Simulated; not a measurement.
# Sc4Al8, PBE: a self-consistent calculation at fixed positions

Program: an electronic-structure code (development build), plane waves with its own PAW datasets. The cell is a known structure type with other elements put in, then strained and with its atoms displaced. It was generated, and needn't be a real material.

## Input

Lengths are in Å, energies in eV and positions fractional. Keys for the starting density, mixing and convergence are left out.

```yaml
crystal:
  lattice:
    - [5.158266, -0.001651, -0.048606]
    - [-2.580562, 4.068636, 0.143522]
    - [-0.07992, 0.226351, 8.03145]
  atoms:
    - { symbol: Sc, position: [0.337969, 0.672313, 0.068802] }
    - { symbol: Sc, position: [0.669762, 0.346826, 0.564049] }
    - { symbol: Sc, position: [0.334378, 0.676385, 0.433521] }
    - { symbol: Sc, position: [0.671329, 0.35634, 0.927334] }
    - { symbol: Al, position: [0.866644, 0.693973, 0.250017] }
    - { symbol: Al, position: [0.173184, 0.837459, 0.743743] }
    - { symbol: Al, position: [0.334715, 0.14988, 0.253862] }
    - { symbol: Al, position: [0.170526, 0.338151, 0.749508] }
    - { symbol: Al, position: [0.846569, 0.176245, 0.253981] }
    - { symbol: Al, position: [0.671722, 0.846357, 0.753681] }
    - { symbol: Al, position: [0.004271, 0.003536, 0.987543] }
    - { symbol: Al, position: [0.999725, 0.99726, 0.502525] }
kpoints:
  mp_grid: { grid: [4, 5, 3], shift: [0.0, 0.5, 0.0] }
magnetization:
  spin_polarized: false
scf:
  occupations: { method: fermi_dirac, width: 0.1463 }
  lower_state_search: "off"
hamiltonian:
  pseudopotentials: { kind: paw }
  xc: pbe
basis:
  ecutwfc: 420
```

## Result

- Free energy: -12842.6018 eV per cell, -1070.2168 eV per atom (its zero depends on the PAW datasets)
- Energy extrapolated to zero smearing: -12842.3732 eV per cell
- Valence electrons: 68
- k-points at the start of the run: 31
- Spin: not polarised

Electrons near each atom are the smooth valence density's integral over a sphere (radii in Å: Sc 1.40, Al 1.40). The spheres may overlap, only waves up to 11 Å⁻¹ are summed, and the values aren't ionic charges.

| Atom | Electrons |
|---|---|
| Sc 1 | 9.90 |
| Sc 2 | 9.95 |
| Sc 3 | 9.96 |
| Sc 4 | 9.93 |
| Al 5 | 2.93 |
| Al 6 | 2.87 |
| Al 7 | 2.83 |
| Al 8 | 2.95 |
| Al 9 | 2.80 |
| Al 10 | 2.88 |
| Al 11 | 2.85 |
| Al 12 | 2.88 |

Long-wave Fourier components of the smooth valence density, as its integral over the cell times exp(-iG·r), in electrons:

| h k l | d, Å | Re | Im |
|---|---|---|---|
| 0 0 1 | 8.020 | -0.47 | 0.31 |
| 1 0 0 | 4.355 | -11.7 | 0.03 |
| 1 -1 0 | 4.354 | -11.5 | -1.04 |
| 0 1 0 | 4.063 | -12.5 | 1.48 |
| 0 0 2 | 4.010 | 15.5 | 0.68 |
| 1 -1 -1 | 3.905 | -8.31 | -0.64 |
| 1 0 1 | 3.850 | -9.22 | 0.04 |
| 1 0 -1 | 3.804 | 9.18 | 0.05 |
| 1 -1 1 | 3.753 | 9.75 | 1.07 |
| 0 1 1 | 3.711 | 8.37 | -0.70 |
| 0 1 -1 | 3.543 | -9.08 | 1.17 |
| 1 -1 -2 | 3.022 | -7.95 | -0.42 |
| 1 0 2 | 2.971 | -8.35 | 0.23 |
| 0 1 2 | 2.940 | -8.03 | 0.52 |

This state isn't known to be the ground state.
